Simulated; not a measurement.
# Ba2Co2S4Se, PBE: a self-consistent calculation at fixed positions

Program: an electronic-structure code (development build), plane waves with its own PAW datasets. The cell is a crystal's, with a point defect. It was generated, and needn't be a real material.

## Input

Lengths are in Å, energies in eV and positions fractional. Keys for the starting density, mixing and convergence are left out.

```yaml
crystal:
  lattice:
    - [4.745329, 0.081638, 0.035085]
    - [0.081638, 4.726066, 0.008637]
    - [0.06868, 0.016906, 9.529051]
  atoms:
    - { symbol: Ba, position: [0.228643, 0.278416, 0.700285] }
    - { symbol: Ba, position: [0.766138, 0.769078, 0.318961] }
    - { symbol: Co, position: [0.274308, 0.266269, 0.09178] }
    - { symbol: Co, position: [0.809773, 0.781373, 0.914984] }
    - { symbol: S, position: [0.231187, 0.192039, 0.321261] }
    - { symbol: S, position: [0.763495, 0.715261, 0.670316] }
    - { symbol: S, position: [0.756853, 0.248276, 0.989417] }
    - { symbol: S, position: [0.240655, 0.690735, 0.004505] }
    - { symbol: Se, position: [0.732771, 0.271207, 0.453717] }
kpoints:
  mp_grid: { grid: [4, 4, 2], shift: [0.0, 0.0, 0.5] }
magnetization:
  spin_polarized: false
scf:
  occupations: { method: fermi_dirac }
  lower_state_search: "off"
hamiltonian:
  pseudopotentials: { kind: paw }
  xc: pbe
basis:
  ecutwfc: 420
```

## Result

- Free energy: -31234.1125 eV per cell, -3470.4569 eV per atom (its zero depends on the PAW datasets)
- Energy extrapolated to zero smearing: -31233.9825 eV per cell
- Valence electrons: 94
- k-points at the start of the run: 16
- Spin: not polarised

Electrons near each atom are the smooth valence density's integral over a sphere (radii in Å: Ba 1.40, Co 1.39, S 1.32, Se 1.40). The spheres may overlap, only waves up to 11 Å⁻¹ are summed, and the values aren't ionic charges.

| Atom | Electrons |
|---|---|
| Ba 1 | 7.35 |
| Ba 2 | 7.53 |
| Co 3 | 16.62 |
| Co 4 | 16.52 |
| S 5 | 5.30 |
| S 6 | 5.26 |
| S 7 | 5.22 |
| S 8 | 5.32 |
| Se 9 | 15.18 |

Long-wave Fourier components of the smooth valence density, as its integral over the cell times exp(-iG·r), in electrons:

| h k l | d, Å | Re | Im |
|---|---|---|---|
| 0 0 1 | 9.528 | 12.8 | -4.53 |
| 0 0 2 | 4.764 | 18.9 | 8.04 |
| 1 0 0 | 4.743 | 4.54 | 12.9 |
| 0 1 0 | 4.724 | -1.70 | -13.6 |
| 1 0 1 | 4.271 | -4.51 | -9.45 |
| 0 1 1 | 4.238 | -13.8 | 10.5 |
| 0 1 -1 | 4.227 | 16.3 | 12.1 |
| 1 0 -1 | 4.221 | 11.8 | -18.1 |
| 1 1 0 | 3.406 | -20.6 | 10.8 |
| 1 0 2 | 3.386 | -30.7 | 16.7 |
| 0 1 2 | 3.360 | -18.8 | -3.19 |
| 0 1 -2 | 3.349 | 15.4 | -13.1 |
| 1 0 -2 | 3.337 | 29.8 | 5.67 |
| 1 -1 0 | 3.291 | 22.6 | -5.02 |

This state isn't known to be the ground state.
